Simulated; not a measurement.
# Be4O4, r2SCAN: a self-consistent calculation at fixed positions

Program: an electronic-structure code (development build), plane waves with its own PAW datasets. The cell is strained, with displaced atoms. It was generated, and needn't be a real material.

## Input

Lengths are in Å, energies in eV and positions fractional. Keys for the starting density, mixing and convergence are left out.

```yaml
crystal:
  lattice:
    - [4.023654, 2.282324, 0.041879]
    - [-1.329973, 2.262847, 0.014993]
    - [0.021819, 0.040695, 4.346001]
  atoms:
    - { symbol: Be, position: [0.171461, 0.484997, 0.989146] }
    - { symbol: Be, position: [0.663138, 0.007406, 0.001174] }
    - { symbol: Be, position: [0.338242, 0.036081, 0.496515] }
    - { symbol: Be, position: [0.822837, 0.485583, 0.509177] }
    - { symbol: O, position: [0.1743, 0.497096, 0.37642] }
    - { symbol: O, position: [0.68766, 0.983591, 0.374181] }
    - { symbol: O, position: [0.344902, 0.968525, 0.878256] }
    - { symbol: O, position: [0.827609, 0.503737, 0.888682] }
kpoints:
  mp_grid: { grid: [4, 7, 4], shift: [0.0, 0.5, 0.5] }
magnetization:
  spin_polarized: false
scf:
  occupations: { method: gaussian, width: 0.1492 }
  lower_state_search: "off"
hamiltonian:
  pseudopotentials: { kind: paw }
  xc: r2scan
basis:
  ecutwfc: 500
```

## Result

- Free energy: -2660.6093 eV per cell, -332.5762 eV per atom (its zero depends on the PAW datasets)
- Energy extrapolated to zero smearing: -2660.6093 eV per cell
- Valence electrons: 32
- k-points at the start of the run: 56
- Spin: not polarised

Electrons near each atom are the smooth valence density's integral over a sphere (radii in Å: Be 1.31, O 0.95). The spheres may overlap, only waves up to 11 Å⁻¹ are summed, and the values aren't ionic charges.

| Atom | Electrons |
|---|---|
| Be 1 | 4.60 |
| Be 2 | 5.20 |
| Be 3 | 4.59 |
| Be 4 | 4.80 |
| O 5 | 5.99 |
| O 6 | 6.02 |
| O 7 | 6.03 |
| O 8 | 6.02 |

Long-wave Fourier components of the smooth valence density, as the integral over the cell of the density times exp(-iG·r), in electrons:

| h k l | d, Å | Re | Im |
|---|---|---|---|
| 1 0 0 | 4.625 | -0.22 | 0.53 |
| 0 0 1 | 4.345 | 0.36 | -0.33 |
| 1 0 1 | 3.196 | -0.32 | -0.34 |
| 1 0 -1 | 3.138 | -0.65 | 0.88 |
| 0 1 0 | 2.624 | -0.09 | 1.11 |
| 2 0 0 | 2.312 | -8.81 | 0.89 |
| 1 -1 0 | 2.298 | -7.40 | 0.97 |
| 1 1 0 | 2.267 | -7.11 | -0.12 |
| 0 1 1 | 2.258 | -0.49 | 0.48 |
| 0 1 -1 | 2.235 | 0.19 | 0.34 |
| 0 0 2 | 2.173 | 1.48 | 13.9 |
| 2 0 1 | 2.057 | -6.58 | 8.24 |
| 1 -1 -1 | 2.032 | -8.70 | -6.69 |
| 1 -1 1 | 2.030 | 6.42 | -8.47 |

This state isn't known to be the ground state.
